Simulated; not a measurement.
# Mn2P2Be2, PBE: a self-consistent calculation at fixed positions

Program: an electronic-structure code (development build), plane waves with its own PAW datasets. The cell is a known structure type with other elements put in, at an estimated volume. It was generated, and needn't be a real material.

## Input

Lengths are in Å, energies in eV and positions fractional. Keys for the starting density, mixing and convergence are left out.

```yaml
crystal:
  lattice:
    - [4.061203, 0.0, 0.0]
    - [0.0, 4.061203, 0.0]
    - [0.0, 0.0, 5.853517]
  atoms:
    - { symbol: Mn, position: [0.0, 0.0, 0.0] }
    - { symbol: Mn, position: [0.5, 0.5, 0.0] }
    - { symbol: P, position: [0.0, 0.5, 0.7638] }
    - { symbol: P, position: [0.5, 0.0, 0.2362] }
    - { symbol: Be, position: [0.0, 0.0, 0.5] }
    - { symbol: Be, position: [0.5, 0.5, 0.5] }
kpoints:
  mp_grid: { grid: [5, 5, 3], shift: [0.0, 0.0, 0.5] }
magnetization:
  spin_polarized: false
scf:
  occupations: { method: fermi_dirac }
  lower_state_search: "off"
hamiltonian:
  pseudopotentials: { kind: paw }
  xc: pbe
basis:
  ecutwfc: 420
```

## Result

- Free energy: -9492.4385 eV per cell, -1582.0731 eV per atom (its zero depends on the PAW datasets)
- Energy extrapolated to zero smearing: -9492.2849 eV per cell
- Valence electrons: 44
- k-points at the start of the run: 12
- Spin: not polarised

Electrons near each atom are the smooth valence density's integral over a sphere (radii in Å: Mn 1.40, P 1.39, Be 1.31). The spheres may overlap, only waves up to 11 Å⁻¹ are summed, and the values aren't ionic charges.

| Atom | Electrons |
|---|---|
| Mn 1 | 14.46 |
| Mn 2 | 14.46 |
| P 3 | 4.63 |
| P 4 | 4.63 |
| Be 5 | 1.41 |
| Be 6 | 1.41 |

Long-wave Fourier components of the smooth valence density, as its integral over the cell times exp(-iG·r), in electrons:

| h k l | d, Å | Re | Im |
|---|---|---|---|
| 0 0 1 | 5.854 | 24.9 | 0.00 |
| 0 1 1 | 3.337 | 0.00 | -4.25 |
| 0 1 -1 | 3.337 | 0.00 | 4.25 |
| 1 0 1 | 3.337 | 0.00 | 4.25 |
| 1 0 -1 | 3.337 | 0.00 | -4.25 |
| 0 0 2 | 2.927 | 18.0 | 0.00 |
| 1 1 0 | 2.872 | 17.8 | 0.00 |
| 1 -1 0 | 2.872 | 17.8 | 0.00 |
| 1 1 1 | 2.578 | 18.1 | 0.00 |
| 1 1 -1 | 2.578 | 18.1 | 0.00 |
| 1 -1 1 | 2.578 | 18.1 | 0.00 |
| 1 -1 -1 | 2.578 | 18.1 | 0.00 |
| 0 1 2 | 2.374 | 0.00 | -0.33 |
| 0 1 -2 | 2.374 | 0.00 | 0.33 |

This state isn't known to be the ground state.
